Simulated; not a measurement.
# FeF6Pb2K, PBE: a self-consistent calculation at fixed positions

Program: an electronic-structure code (development build), plane waves with its own PAW datasets. The cell is a known structure type with other elements put in, then strained and with its atoms displaced. It was generated, and needn't be a real material.

## Input

Lengths are in Å, energies in eV and positions fractional. Keys for the starting density, mixing and convergence are left out.

```yaml
crystal:
  lattice:
    - [-0.076253, 4.273323, 4.22551]
    - [3.997384, 0.1154, 4.033856]
    - [4.153826, 4.238112, -0.041042]
  atoms:
    - { symbol: Fe, position: [0.995156, 0.007177, 0.99526] }
    - { symbol: F, position: [0.765196, 0.218935, 0.231742] }
    - { symbol: F, position: [0.216245, 0.788593, 0.206073] }
    - { symbol: F, position: [0.217391, 0.76885, 0.791546] }
    - { symbol: F, position: [0.777401, 0.209433, 0.809087] }
    - { symbol: F, position: [0.201436, 0.195452, 0.788432] }
    - { symbol: F, position: [0.802007, 0.78602, 0.198598] }
    - { symbol: Pb, position: [0.245122, 0.259989, 0.258107] }
    - { symbol: Pb, position: [0.745367, 0.765921, 0.745318] }
    - { symbol: K, position: [0.496606, 0.50323, 0.493031] }
kpoints:
  mp_grid: { grid: [4, 4, 4], shift: [0.5, 0.5, 0.0] }
magnetization:
  spin_polarized: true
  magnetic_field: 3.75
scf:
  occupations: { method: fermi_dirac, width: 0.0442 }
hamiltonian:
  pseudopotentials: { kind: paw }
  xc: pbe
basis:
  ecutwfc: 420
```

## Result

- Free energy: -34680.6055 eV per cell, -3468.0605 eV per atom (its zero depends on the PAW datasets)
- Energy extrapolated to zero smearing: -34680.5968 eV per cell
- Valence electrons: 95
- k-points at the start of the run: 32
- Spin: collinear, with every site's spin moment under 0.01 μB

Electrons near each atom are the smooth valence density's integral over a sphere (radii in Å: Fe 1.40, F 0.96, Pb 1.40, K 1.40). The spheres may overlap, only waves up to 11 Å⁻¹ are summed, and the values aren't ionic charges.

| Atom | Electrons |
|---|---|
| Fe 1 | 19.20 |
| F 2 | 6.73 |
| F 3 | 6.74 |
| F 4 | 6.74 |
| F 5 | 6.79 |
| F 6 | 6.83 |
| F 7 | 6.79 |
| Pb 8 | 11.77 |
| Pb 9 | 11.77 |
| K 10 | 8.08 |

Long-wave Fourier components of the smooth valence density, as its integral over the cell times exp(-iG·r), in electrons:

| h k l | d, Å | Re | Im |
|---|---|---|---|
| 1 0 0 | 4.912 | 15.2 | 0.38 |
| 0 0 1 | 4.858 | 15.9 | -0.13 |
| 1 1 1 | 4.790 | 17.0 | 0.18 |
| 0 1 0 | 4.617 | 15.8 | -0.19 |
| 1 0 1 | 4.195 | 14.2 | 1.28 |
| 1 1 0 | 4.143 | 14.7 | 1.79 |
| 0 1 1 | 4.108 | 13.4 | 2.81 |
| 2 1 1 | 3.004 | 23.6 | 0.52 |
| 1 0 -1 | 3.004 | 22.8 | 0.38 |
| 1 1 2 | 2.966 | 22.5 | 2.44 |
| 1 -1 0 | 2.905 | 21.1 | 1.60 |
| 0 1 -1 | 2.895 | 22.9 | -1.59 |
| 1 2 1 | 2.838 | 21.7 | -4.23 |
| 2 1 0 | 2.561 | 0.65 | 0.04 |

This state isn't known to be the ground state.
